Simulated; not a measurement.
# Ir3, PBE: a self-consistent calculation at fixed positions

Program: an electronic-structure code (development build), plane waves with its own PAW datasets. The cell is a crystal's, with a point defect. It was generated, and needn't be a real material.

## Input

Lengths are in Å, energies in eV and positions fractional. Keys for the starting density, mixing and convergence are left out.

```yaml
crystal:
  lattice:
    - [3.826794, 0.000583, 0.000254]
    - [0.000583, 3.826499, -0.000312]
    - [0.000254, -0.000312, 3.826747]
  atoms:
    - { symbol: Ir, position: [0.027857, 0.464415, 0.430018] }
    - { symbol: Ir, position: [0.460095, 0.04515, 0.523833] }
    - { symbol: Ir, position: [0.477669, 0.543224, 0.006298] }
kpoints:
  mp_grid: { grid: [5, 5, 5], shift: [0.5, 0.5, 0.5] }
magnetization:
  spin_polarized: false
scf:
  occupations: { method: cold, width: 0.051 }
  lower_state_search: "off"
hamiltonian:
  pseudopotentials: { kind: paw }
  xc: pbe
basis:
  ecutwfc: 420
```

## Result

- Free energy: -35803.0150 eV per cell, -11934.3383 eV per atom (its zero depends on the PAW datasets)
- Energy extrapolated to zero smearing: -35803.0148 eV per cell
- Valence electrons: 51
- k-points at the start of the run: 63
- Spin: not polarised

Electrons near each atom are the smooth valence density's integral over a sphere (radii in Å: Ir 1.40). The spheres may overlap, only waves up to 11 Å⁻¹ are summed, and the values aren't ionic charges.

| Atom | Electrons |
|---|---|
| Ir 1 | 16.12 |
| Ir 2 | 16.04 |
| Ir 3 | 16.02 |

Long-wave Fourier components of the smooth valence density, as its integral over the cell times exp(-iG·r), in electrons:

| h k l | d, Å | Re | Im |
|---|---|---|---|
| 1 0 0 | 3.827 | -11.7 | -6.78 |
| 0 0 1 | 3.827 | -10.6 | -3.80 |
| 0 1 0 | 3.826 | -11.7 | -2.84 |
| 1 1 0 | 2.706 | -8.85 | -1.22 |
| 1 0 1 | 2.706 | -8.51 | -2.24 |
| 0 1 -1 | 2.706 | -8.71 | 1.32 |
| 1 0 -1 | 2.706 | -7.74 | 7.00 |
| 0 1 1 | 2.706 | -9.44 | 11.9 |
| 1 -1 0 | 2.705 | -7.62 | 2.50 |
| 1 1 -1 | 2.210 | 19.6 | -2.38 |
| 1 1 1 | 2.209 | 19.1 | 0.82 |
| 1 -1 1 | 2.209 | 19.2 | 5.25 |
| 1 -1 -1 | 2.209 | 15.7 | 2.19 |
| 2 0 0 | 1.913 | 14.5 | 2.12 |

This state isn't known to be the ground state.
